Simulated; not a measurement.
# Pb4Hf2Se6, a composed functional: a self-consistent calculation at fixed positions

Program: an electronic-structure code (development build), plane waves with its own PAW datasets. The cell is a known structure type with other elements put in, at an estimated volume, with no exact symmetry. It was generated, and needn't be a real material.

## Input

Lengths are in Å, energies in eV and positions fractional. Keys for the starting density, mixing and convergence are left out.

```yaml
crystal:
  lattice:
    - [7.84762094, -0.0399056, -0.1320824]
    - [-0.01899376, 3.84240878, -0.04274809]
    - [-1.49344938, -0.10928613, 10.28391937]
  atoms:
    - { symbol: Pb, position: [0.065976, 0.314573, 0.643079] }
    - { symbol: Pb, position: [0.959041, 0.749412, 0.340976] }
    - { symbol: Pb, position: [0.747265, 0.219024, 0.00053] }
    - { symbol: Pb, position: [0.244188, 0.731791, 0.990652] }
    - { symbol: Hf, position: [0.410114, 0.264223, 0.343372] }
    - { symbol: Hf, position: [0.575454, 0.73652, 0.651898] }
    - { symbol: Se, position: [0.119462, 0.153655, 0.19111] }
    - { symbol: Se, position: [0.882219, 0.749577, 0.832162] }
    - { symbol: Se, position: [0.475908, 0.314212, 0.787377] }
    - { symbol: Se, position: [0.564954, 0.749634, 0.210487] }
    - { symbol: Se, position: [0.685245, 0.285959, 0.507102] }
    - { symbol: Se, position: [0.300739, 0.742343, 0.504124] }
kpoints:
  mp_grid: { grid: [3, 5, 2], shift: [0.0, 0.5, 0.0] }
magnetization:
  spin_polarized: false
scf:
  occupations: { method: fermi_dirac }
  lower_state_search: "off"
hamiltonian:
  pseudopotentials: { kind: paw }
  xc:
    exchange: { pbe: { weight: 1.0, kappa: 0.639, mu: 0.2449 } }
    correlation: pbe
basis:
  ecutwfc: 420
```

## Result

- Free energy: -112134.5073 eV per cell, -9344.5423 eV per atom (its zero depends on the PAW datasets)
- Energy extrapolated to zero smearing: -112134.3916 eV per cell
- Valence electrons: 204
- k-points at the start of the run: 16
- Spin: not polarised

Electrons near each atom are the smooth valence density's integral over a sphere (radii in Å: Pb 1.40, Hf 1.40, Se 1.40). The spheres may overlap, only waves up to 11 Å⁻¹ are summed, and the values aren't ionic charges.

| Atom | Electrons |
|---|---|
| Pb 1 | 11.88 |
| Pb 2 | 11.97 |
| Pb 3 | 11.91 |
| Pb 4 | 11.88 |
| Hf 5 | 23.98 |
| Hf 6 | 24.19 |
| Se 7 | 15.14 |
| Se 8 | 15.02 |
| Se 9 | 15.25 |
| Se 10 | 15.03 |
| Se 11 | 15.28 |
| Se 12 | 15.30 |

Long-wave Fourier components of the smooth valence density, as its integral over the cell times exp(-iG·r), in electrons:

| h k l | d, Å | Re | Im |
|---|---|---|---|
| 0 0 1 | 10.255 | -27.5 | -0.28 |
| 1 0 0 | 7.747 | -35.3 | -0.61 |
| 1 0 -1 | 6.722 | 45.7 | 8.40 |
| 1 0 1 | 5.753 | 0.73 | 1.05 |
| 0 0 2 | 5.128 | -15.4 | 0.33 |
| 1 0 -2 | 4.632 | 3.58 | -3.83 |
| 1 0 2 | 3.991 | 12.3 | 3.47 |
| 2 0 0 | 3.873 | 20.0 | -8.53 |
| 0 1 0 | 3.841 | -7.72 | 4.38 |
| 2 0 -1 | 3.833 | -16.4 | -0.77 |
| 0 1 -1 | 3.624 | 25.0 | 16.2 |
| 0 1 1 | 3.571 | -6.10 | -11.5 |
| 1 -1 0 | 3.460 | 16.9 | -4.83 |
| 2 0 1 | 3.445 | -10.2 | 4.75 |

This state isn't known to be the ground state.
